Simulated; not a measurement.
# S8Rh4, a composed functional: a self-consistent calculation at fixed positions

Program: an electronic-structure code (development build), plane waves with its own PAW datasets. The cell matches entry 1539204 of the Crystallography Open Database, at 0.976 times its volume per atom.

## Input

Lengths are in Å, energies in eV and positions fractional. Keys for the starting density, mixing and convergence are left out.

```yaml
crystal:
  lattice:
    - [5.539899, 0.0, 0.0]
    - [0.0, 5.539899, 0.0]
    - [0.0, 0.0, 5.539899]
  atoms:
    - { symbol: S, position: [0.38, 0.38, 0.38] }
    - { symbol: S, position: [0.12, 0.62, 0.88] }
    - { symbol: S, position: [0.88, 0.12, 0.62] }
    - { symbol: S, position: [0.62, 0.88, 0.12] }
    - { symbol: S, position: [0.62, 0.62, 0.62] }
    - { symbol: S, position: [0.88, 0.38, 0.12] }
    - { symbol: S, position: [0.12, 0.88, 0.38] }
    - { symbol: S, position: [0.38, 0.12, 0.88] }
    - { symbol: Rh, position: [0.0, 0.0, 0.0] }
    - { symbol: Rh, position: [0.5, 0.0, 0.5] }
    - { symbol: Rh, position: [0.5, 0.5, 0.0] }
    - { symbol: Rh, position: [0.0, 0.5, 0.5] }
kpoints:
  mp_grid: { grid: [3, 3, 3], shift: [0.0, 0.0, 0.0] }
magnetization:
  spin_polarized: false
scf:
  occupations: { method: tetrahedron }
  lower_state_search: "off"
hamiltonian:
  pseudopotentials: { kind: paw }
  xc: { exchange: r2scan, correlation: pbe }
basis:
  ecutwfc: 500
```

## Result

- Free energy: -32911.2338 eV per cell, -2742.6028 eV per atom (its zero depends on the PAW datasets)
- Valence electrons: 116
- k-points at the start of the run: 4
- Spin: not polarised

Electrons near each atom are the smooth valence density's integral over a sphere (radii in Å: S 1.32, Rh 1.40). The spheres may overlap, only waves up to 11 Å⁻¹ are summed, and the values aren't ionic charges.

| Atom | Electrons |
|---|---|
| S 1 | 5.67 |
| S 2 | 5.67 |
| S 3 | 5.67 |
| S 4 | 5.67 |
| S 5 | 5.67 |
| S 6 | 5.67 |
| S 7 | 5.67 |
| S 8 | 5.67 |
| Rh 9 | 16.87 |
| Rh 10 | 16.87 |
| Rh 11 | 16.87 |
| Rh 12 | 16.87 |

Long-wave Fourier components of the smooth valence density, as its integral over the cell times exp(-iG·r), in electrons:

| h k l | d, Å | Re | Im |
|---|---|---|---|
| 1 1 1 | 3.199 | 36.3 | 0.00 |
| 1 1 -1 | 3.199 | 36.3 | 0.00 |
| 1 -1 1 | 3.199 | 36.3 | 0.00 |
| 1 -1 -1 | 3.199 | 36.3 | 0.00 |
| 0 0 2 | 2.770 | 40.9 | 0.00 |
| 0 2 0 | 2.770 | 40.9 | 0.00 |
| 2 0 0 | 2.770 | 40.9 | 0.00 |
| 0 2 1 | 2.478 | 9.35 | 0.00 |
| 0 2 -1 | 2.478 | -9.35 | 0.00 |
| 1 0 2 | 2.478 | 9.35 | 0.00 |
| 1 0 -2 | 2.478 | -9.35 | 0.00 |
| 2 1 0 | 2.478 | 9.35 | 0.00 |
| 2 -1 0 | 2.478 | -9.35 | 0.00 |
| 1 1 2 | 2.262 | -5.28 | 0.00 |

This state isn't known to be the ground state.
